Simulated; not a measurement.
# Lu2O6B, r2SCAN: a self-consistent calculation at fixed positions

Program: an electronic-structure code (development build), plane waves with its own PAW datasets. The cell is a crystal's, with a point defect. It was generated, and needn't be a real material.

## Input

Lengths are in Å, energies in eV and positions fractional. Keys for the starting density, mixing and convergence are left out.

```yaml
crystal:
  lattice:
    - [2.410098, 4.182855, -0.066383]
    - [-2.631209, 4.310514, -0.029759]
    - [-2.597771, 1.418361, 5.264562]
  atoms:
    - { symbol: Lu, position: [0.012458, 0.007047, 0.994502] }
    - { symbol: Lu, position: [0.488252, 0.975223, 0.510003] }
    - { symbol: O, position: [0.974687, 0.781172, 0.761915] }
    - { symbol: O, position: [0.266878, 0.219885, 0.765702] }
    - { symbol: O, position: [0.52259, 0.497344, 0.748529] }
    - { symbol: O, position: [0.022465, 0.213063, 0.25372] }
    - { symbol: O, position: [0.779587, 0.758716, 0.264991] }
    - { symbol: O, position: [0.464814, 0.495001, 0.250664] }
    - { symbol: B, position: [0.73986, 0.50468, 0.249387] }
kpoints:
  mp_grid: { grid: [5, 5, 4], shift: [0.0, 0.5, 0.5] }
magnetization:
  spin_polarized: false
scf:
  occupations: { method: methfessel_paxton, width: 0.0361 }
  lower_state_search: "off"
hamiltonian:
  pseudopotentials: { kind: paw }
  xc: r2scan
basis:
  ecutwfc: 500
```

## Result

- Free energy: -33060.2456 eV per cell, -3673.3606 eV per atom (its zero depends on the PAW datasets)
- Energy extrapolated to zero smearing: -33060.2456 eV per cell
- Valence electrons: 89
- k-points at the start of the run: 50
- Spin: not polarised

Electrons near each atom are the smooth valence density's integral over a sphere (radii in Å: Lu 1.40, O 0.95, B 1.15). The spheres may overlap, only waves up to 11 Å⁻¹ are summed, and the values aren't ionic charges.

| Atom | Electrons |
|---|---|
| Lu 1 | 23.02 |
| Lu 2 | 22.95 |
| O 3 | 5.46 |
| O 4 | 5.45 |
| O 5 | 5.46 |
| O 6 | 5.90 |
| O 7 | 5.85 |
| O 8 | 5.92 |
| B 9 | 4.98 |

Long-wave Fourier components of the smooth valence density, as its integral over the cell times exp(-iG·r), in electrons:

| h k l | d, Å | Re | Im |
|---|---|---|---|
| 0 0 1 | 5.261 | 0.27 | -0.22 |
| 0 1 1 | 4.269 | 0.34 | -0.26 |
| 1 1 0 | 4.121 | 1.06 | -7.15 |
| 1 0 0 | 4.065 | 0.44 | -1.69 |
| 0 1 0 | 3.861 | 30.1 | 2.08 |
| 1 0 -1 | 3.771 | 30.1 | 1.00 |
| 1 1 1 | 3.700 | 29.7 | 1.46 |
| 0 1 2 | 2.949 | 40.5 | 1.49 |
| 1 1 -1 | 2.923 | 39.6 | 2.82 |
| 1 0 1 | 2.852 | 40.1 | -2.57 |
| 0 0 2 | 2.630 | 6.60 | 1.39 |
| 0 1 -1 | 2.569 | 0.46 | -6.49 |
| 1 0 -2 | 2.562 | -0.15 | -7.08 |
| 1 2 1 | 2.522 | 19.2 | 3.77 |

This state isn't known to be the ground state.
